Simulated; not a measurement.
# PRh2, PBE: a self-consistent calculation at fixed positions

Program: an electronic-structure code (development build), plane waves with its own PAW datasets. The cell matches entry 1539071 of the Crystallography Open Database, at 0.988 times its volume per atom.

## Input

Lengths are in Å, energies in eV and positions fractional. Keys for the starting density, mixing and convergence are left out.

```yaml
crystal:
  lattice:
    - [0.0, 2.73778317, 2.73778317]
    - [2.73778317, 0.0, 2.73778317]
    - [2.73778317, 2.73778317, 0.0]
  atoms:
    - { symbol: P, position: [0.0, 0.0, 0.0] }
    - { symbol: Rh, position: [0.25, 0.25, 0.25], spin: 1, spin_axis: [-0.68431, 0.6917, -0.23083] }
    - { symbol: Rh, position: [0.75, 0.75, 0.75], spin: 1, spin_axis: [-0.09613, -0.98723, 0.127] }
kpoints:
  mp_grid: { grid: [6, 6, 6], shift: [0.0, 0.0, 0.0] }
magnetization:
  noncollinear: true
  spin_orbit: false
scf:
  occupations: { method: fermi_dirac }
hamiltonian:
  pseudopotentials: { kind: paw }
  xc: pbe
basis:
  ecutwfc: 420
```

## Result

- Free energy: -13563.7274 eV per cell, -4521.2425 eV per atom (its zero depends on the PAW datasets)
- Energy extrapolated to zero smearing: -13563.7103 eV per cell
- Valence electrons: 39
- k-points at the start of the run: 16
- Spin: spinor wavefunctions, with every site's spin moment under 0.01 μB

Electrons near each atom are the smooth valence density's integral over a sphere (radii in Å: P 1.39, Rh 1.40). The spheres may overlap, only waves up to 11 Å⁻¹ are summed, and the values aren't ionic charges.

| Atom | Electrons |
|---|---|
| P 1 | 5.57 |
| Rh 2 | 16.69 |
| Rh 3 | 16.69 |

Long-wave Fourier components of the smooth valence density, as its integral over the cell times exp(-iG·r), in electrons:

| h k l | d, Å | Re | Im |
|---|---|---|---|
| 0 0 1 | 3.161 | 1.93 | 0.00 |
| 0 1 0 | 3.161 | 1.93 | 0.00 |
| 1 0 0 | 3.161 | 1.93 | 0.00 |
| 1 1 1 | 3.161 | 1.93 | 0.00 |
| 0 1 1 | 2.738 | -18.3 | 0.00 |
| 1 0 1 | 2.738 | -18.3 | 0.00 |
| 1 1 0 | 2.738 | -18.3 | 0.00 |
| 0 1 -1 | 1.936 | 12.9 | 0.00 |
| 1 0 -1 | 1.936 | 12.9 | 0.00 |
| 1 1 2 | 1.936 | 12.9 | 0.00 |
| 1 -1 0 | 1.936 | 12.9 | 0.00 |
| 1 2 1 | 1.936 | 12.9 | 0.00 |
| 2 1 1 | 1.936 | 12.9 | 0.00 |
| 0 1 2 | 1.651 | -0.18 | 0.00 |

This state isn't known to be the ground state.
